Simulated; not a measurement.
# V4Zr2, a composed functional: a self-consistent calculation at fixed positions

Program: an electronic-structure code (development build), plane waves with its own PAW datasets. The cell is disordered. It was generated, and needn't be a real material.

## Input

Lengths are in Å, energies in eV and positions fractional. Keys for the starting density, mixing and convergence are left out.

```yaml
crystal:
  lattice:
    - [4.645206, -0.216115, 0.02344]
    - [0.714642, 4.348189, 0.198039]
    - [-0.340243, -0.55933, 5.345902]
  atoms:
    - { symbol: V, position: [0.909901, 0.630791, 0.89403] }
    - { symbol: V, position: [0.417744, 0.654155, 0.09459] }
    - { symbol: V, position: [0.952062, 0.580465, 0.357165] }
    - { symbol: V, position: [0.715204, 0.127624, 0.138515] }
    - { symbol: Zr, position: [0.435743, 0.747477, 0.594922] }
    - { symbol: Zr, position: [0.895996, 0.111379, 0.62378] }
kpoints:
  mp_grid: { grid: [4, 4, 4], shift: [0.0, 0.0, 0.0] }
magnetization:
  spin_polarized: false
scf:
  occupations: { method: fermi_dirac, width: 0.0532 }
  lower_state_search: "off"
hamiltonian:
  pseudopotentials: { kind: paw }
  xc: { exchange: pbe, correlation: pbe }
basis:
  ecutwfc: 420
```

## Result

- Free energy: -20012.2138 eV per cell, -3335.3690 eV per atom (its zero depends on the PAW datasets)
- Energy extrapolated to zero smearing: -20012.1656 eV per cell
- Valence electrons: 76
- k-points at the start of the run: 36
- Spin: not polarised

Electrons near each atom are the smooth valence density's integral over a sphere (radii in Å: V 1.40, Zr 1.40). The spheres may overlap, only waves up to 11 Å⁻¹ are summed, and the values aren't ionic charges.

| Atom | Electrons |
|---|---|
| V 1 | 12.55 |
| V 2 | 12.31 |
| V 3 | 12.50 |
| V 4 | 12.21 |
| Zr 5 | 10.34 |
| Zr 6 | 10.47 |

Long-wave Fourier components of the smooth valence density, as its integral over the cell times exp(-iG·r), in electrons:

| h k l | d, Å | Re | Im |
|---|---|---|---|
| 0 0 1 | 5.368 | 3.75 | -4.72 |
| 1 0 0 | 4.614 | 6.51 | 15.9 |
| 0 1 0 | 4.372 | -8.54 | 16.7 |
| 1 0 -1 | 3.581 | -8.01 | -0.81 |
| 0 1 -1 | 3.499 | -1.52 | -2.17 |
| 1 0 1 | 3.422 | -3.97 | 7.57 |
| 1 1 0 | 3.370 | 4.97 | 1.24 |
| 0 1 1 | 3.291 | -5.76 | 5.85 |
| 1 -1 0 | 3.009 | -14.5 | 9.69 |
| 1 1 -1 | 2.965 | -4.76 | 7.37 |
| 1 1 1 | 2.755 | 7.66 | 5.11 |
| 0 0 2 | 2.684 | 3.63 | -9.58 |
| 1 -1 1 | 2.639 | 0.84 | 6.38 |
| 1 -1 -1 | 2.610 | -2.01 | -8.38 |

This state isn't known to be the ground state.
